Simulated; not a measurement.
# Na3Sr3As3, revPBE: a self-consistent calculation at fixed positions

Program: an electronic-structure code (development build), plane waves with its own PAW datasets. The cell is a crystal's, with a point defect. It was generated, and needn't be a real material.

## Input

Lengths are in Å, energies in eV and positions fractional. Keys for the starting density, mixing and convergence are left out.

```yaml
crystal:
  lattice:
    - [3.9683, 6.918728, 0.247325]
    - [-4.041176, 6.960803, 0.116156]
    - [0.076818, 0.122901, 4.638857]
  atoms:
    - { symbol: Na, position: [0.560503, 0.421357, 0.574161] }
    - { symbol: Sr, position: [0.358302, 0.023994, 0.597636] }
    - { symbol: Sr, position: [0.973016, 0.628339, 0.537261] }
    - { symbol: As, position: [0.988934, 0.017123, 0.512842] }
    - { symbol: As, position: [0.280062, 0.400308, 0.972101] }
    - { symbol: As, position: [0.712305, 0.588754, 0.005474] }
    - { symbol: Na, position: [0.21683, 0.765783, 0.982043] }
    - { symbol: Na, position: [0.724089, 0.964486, 0.047893] }
    - { symbol: Sr, position: [0.986584, 0.229951, 0.052102] }
kpoints:
  mp_grid: { grid: [3, 3, 4], shift: [0.0, 0.5, 0.0] }
magnetization:
  spin_polarized: false
scf:
  occupations: { method: methfessel_paxton, width: 0.0709 }
  lower_state_search: "off"
hamiltonian:
  pseudopotentials: { kind: paw }
  xc: revpbe
basis:
  ecutwfc: 420
```

## Result

- Free energy: -29697.6514 eV per cell, -3299.7390 eV per atom (its zero depends on the PAW datasets)
- Energy extrapolated to zero smearing: -29697.6514 eV per cell
- Valence electrons: 102
- k-points at the start of the run: 19
- Spin: not polarised

Electrons near each atom are the smooth valence density's integral over a sphere (radii in Å: Na 1.40, Sr 1.40, As 1.40). The spheres may overlap, only waves up to 11 Å⁻¹ are summed, and the values aren't ionic charges.

| Atom | Electrons |
|---|---|
| Na 1 | 8.23 |
| Sr 2 | 8.02 |
| Sr 3 | 8.07 |
| As 4 | 14.17 |
| As 5 | 14.00 |
| As 6 | 14.06 |
| Na 7 | 8.38 |
| Na 8 | 8.27 |
| Sr 9 | 8.28 |

Long-wave Fourier components of the smooth valence density, as the integral over the cell of the density times exp(-iG·r), in electrons:

| h k l | d, Å | Re | Im |
|---|---|---|---|
| 0 1 0 | 6.969 | -4.37 | 0.32 |
| 1 1 0 | 6.932 | 5.96 | -0.39 |
| 1 0 0 | 6.898 | 11.9 | -0.37 |
| 0 0 1 | 4.632 | 15.0 | 8.15 |
| 1 2 0 | 4.023 | 11.3 | -2.28 |
| 1 -1 0 | 4.003 | 21.0 | -2.88 |
| 2 1 0 | 3.982 | 20.4 | -3.62 |
| 1 1 1 | 3.949 | -14.1 | 1.45 |
| 1 0 1 | 3.947 | -0.68 | -4.67 |
| 0 1 -1 | 3.862 | -18.2 | 6.56 |
| 0 1 1 | 3.853 | -17.4 | 0.34 |
| 1 1 -1 | 3.761 | -11.8 | -0.41 |
| 1 0 -1 | 3.751 | -13.7 | 4.30 |
| 0 2 0 | 3.484 | 22.2 | 0.08 |

This state isn't known to be the ground state.
